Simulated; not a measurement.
# Rb4Bi2Ge, HSE06: a self-consistent calculation at fixed positions

Program: an electronic-structure code (development build), plane waves with its own PAW datasets. The cell is a known structure type with other elements put in, then strained and with its atoms displaced. It was generated, and needn't be a real material.

## Input

Lengths are in Å, energies in eV and positions fractional. Keys for the starting density, mixing and convergence are left out.

```yaml
crystal:
  lattice:
    - [4.344058, -0.026604, 0.026768]
    - [-2.195069, 3.945224, -0.058012]
    - [-2.097988, 1.166617, 13.642402]
  atoms:
    - { symbol: Rb, position: [0.28812, 0.725865, 0.870753] }
    - { symbol: Rb, position: [0.72162, 0.280354, 0.123299] }
    - { symbol: Bi, position: [0.42449, 0.571573, 0.276506] }
    - { symbol: Bi, position: [0.568587, 0.429734, 0.714767] }
    - { symbol: Ge, position: [0.999344, 0.990264, 0.004245] }
    - { symbol: Rb, position: [0.107437, 0.839105, 0.405894] }
    - { symbol: Rb, position: [0.85857, 0.152261, 0.58837] }
kpoints:
  mp_grid: { grid: [3, 3, 1], shift: [0, 0, 0] }
magnetization:
  spin_polarized: false
scf:
  occupations: { method: fermi_dirac, width: 0.0134 }
hamiltonian:
  pseudopotentials: { kind: paw }
  xc: hse06
basis:
  ecutwfc: 420
```

## Result

The hybrid ran on the mesh above. Its free energy and density were then corrected to a 5×5×2 mesh, by adding the change that a PBE run showed between the two meshes.

- Free energy: -42169.0490 eV per cell, -6024.1499 eV per atom (its zero depends on the PAW datasets)
- Valence electrons: 80
- k-points at the start of the run: 5
- Spin: not polarised

Electrons near each atom are the smooth valence density's integral over a sphere (radii in Å: Rb 1.40, Bi 1.40, Ge 1.40). The spheres may overlap, only waves up to 11 Å⁻¹ are summed, and the values aren't ionic charges.

| Atom | Electrons |
|---|---|
| Rb 1 | 7.58 |
| Rb 2 | 7.60 |
| Bi 3 | 12.94 |
| Bi 4 | 12.96 |
| Ge 5 | 12.59 |
| Rb 6 | 7.59 |
| Rb 7 | 7.60 |

Long-wave Fourier components of the smooth valence density, as its integral over the cell times exp(-iG·r), in electrons:

| h k l | d, Å | Re | Im |
|---|---|---|---|
| 0 0 1 | 13.667 | 5.77 | -0.55 |
| 0 0 2 | 6.834 | -5.66 | -1.83 |
| 0 0 3 | 4.556 | 16.9 | -0.33 |
| 0 1 0 | 3.921 | -3.29 | 0.95 |
| 0 1 1 | 3.845 | 13.7 | 0.65 |
| 1 -1 -1 | 3.797 | -3.58 | 0.29 |
| 1 -1 0 | 3.771 | 11.1 | -0.35 |
| 1 0 0 | 3.767 | -1.87 | 0.52 |
| 1 0 -1 | 3.721 | 11.4 | 0.49 |
| 0 1 -1 | 3.699 | 2.34 | 0.78 |
| 1 -1 -2 | 3.555 | -0.48 | -0.45 |
| 1 0 1 | 3.549 | 1.55 | -1.74 |
| 0 1 2 | 3.514 | 7.79 | 0.21 |
| 1 -1 1 | 3.492 | 9.42 | -0.65 |

This state isn't known to be the ground state.
